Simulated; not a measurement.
# Hf2O6N2, PBE: a self-consistent calculation at fixed positions

Program: an electronic-structure code (development build), plane waves with its own PAW datasets. The cell is a known structure type with other elements put in, at an estimated volume. It was generated, and needn't be a real material.

## Input

Lengths are in Å, energies in eV and positions fractional. Keys for the starting density, mixing and convergence are left out.

```yaml
crystal:
  lattice:
    - [4.910249, 0.0, 0.0]
    - [0.0, 4.489148, 0.0]
    - [0.0, 0.0, 4.157292]
  atoms:
    - { symbol: Hf, position: [0.0, 0.5, 0.6] }
    - { symbol: Hf, position: [0.5, 0.0, 0.4] }
    - { symbol: O, position: [0.0, 0.0, 0.26] }
    - { symbol: O, position: [0.5, 0.5, 0.74] }
    - { symbol: O, position: [0.19, 0.0, 0.87] }
    - { symbol: O, position: [0.81, 0.0, 0.87] }
    - { symbol: O, position: [0.69, 0.5, 0.13] }
    - { symbol: O, position: [0.31, 0.5, 0.13] }
    - { symbol: "N", position: [0.0, 0.0, 0.0] }
    - { symbol: "N", position: [0.5, 0.5, 0.0] }
kpoints:
  mp_grid: { grid: [4, 4, 4], shift: [0.5, 0.0, 0.5] }
magnetization:
  spin_polarized: false
scf:
  occupations: { method: fermi_dirac }
  lower_state_search: "off"
hamiltonian:
  pseudopotentials: { kind: paw }
  xc: pbe
basis:
  ecutwfc: 420
```

## Result

- Free energy: -35585.7420 eV per cell, -3558.5742 eV per atom (its zero depends on the PAW datasets)
- Energy extrapolated to zero smearing: -35585.6525 eV per cell
- Valence electrons: 98
- k-points at the start of the run: 12
- Spin: not polarised

Electrons near each atom are the smooth valence density's integral over a sphere (radii in Å: Hf 1.40, O 0.95, N 1.02). The spheres may overlap, only waves up to 11 Å⁻¹ are summed, and the values aren't ionic charges.

| Atom | Electrons |
|---|---|
| Hf 1 | 23.91 |
| Hf 2 | 23.91 |
| O 3 | 6.57 |
| O 4 | 6.57 |
| O 5 | 6.60 |
| O 6 | 6.60 |
| O 7 | 6.60 |
| O 8 | 6.60 |
| N 9 | 9.32 |
| N 10 | 9.32 |

Long-wave Fourier components of the smooth valence density, as its integral over the cell times exp(-iG·r), in electrons:

| h k l | d, Å | Re | Im |
|---|---|---|---|
| 0 0 1 | 4.157 | -12.9 | 0.00 |
| 1 1 0 | 3.313 | -14.2 | 0.00 |
| 1 -1 0 | 3.313 | -14.2 | 0.00 |
| 1 0 1 | 3.173 | 0.00 | 17.0 |
| 1 0 -1 | 3.173 | 0.00 | -17.0 |
| 0 1 1 | 3.050 | 0.00 | -16.6 |
| 0 1 -1 | 3.050 | 0.00 | 16.6 |
| 1 1 1 | 2.591 | 34.1 | 0.00 |
| 1 1 -1 | 2.591 | 34.1 | 0.00 |
| 1 -1 1 | 2.591 | 34.1 | 0.00 |
| 1 -1 -1 | 2.591 | 34.1 | 0.00 |
| 2 0 0 | 2.455 | 31.0 | 0.00 |
| 0 2 0 | 2.245 | 52.6 | 0.00 |
| 2 0 1 | 2.114 | -23.7 | 0.00 |

This state isn't known to be the ground state.
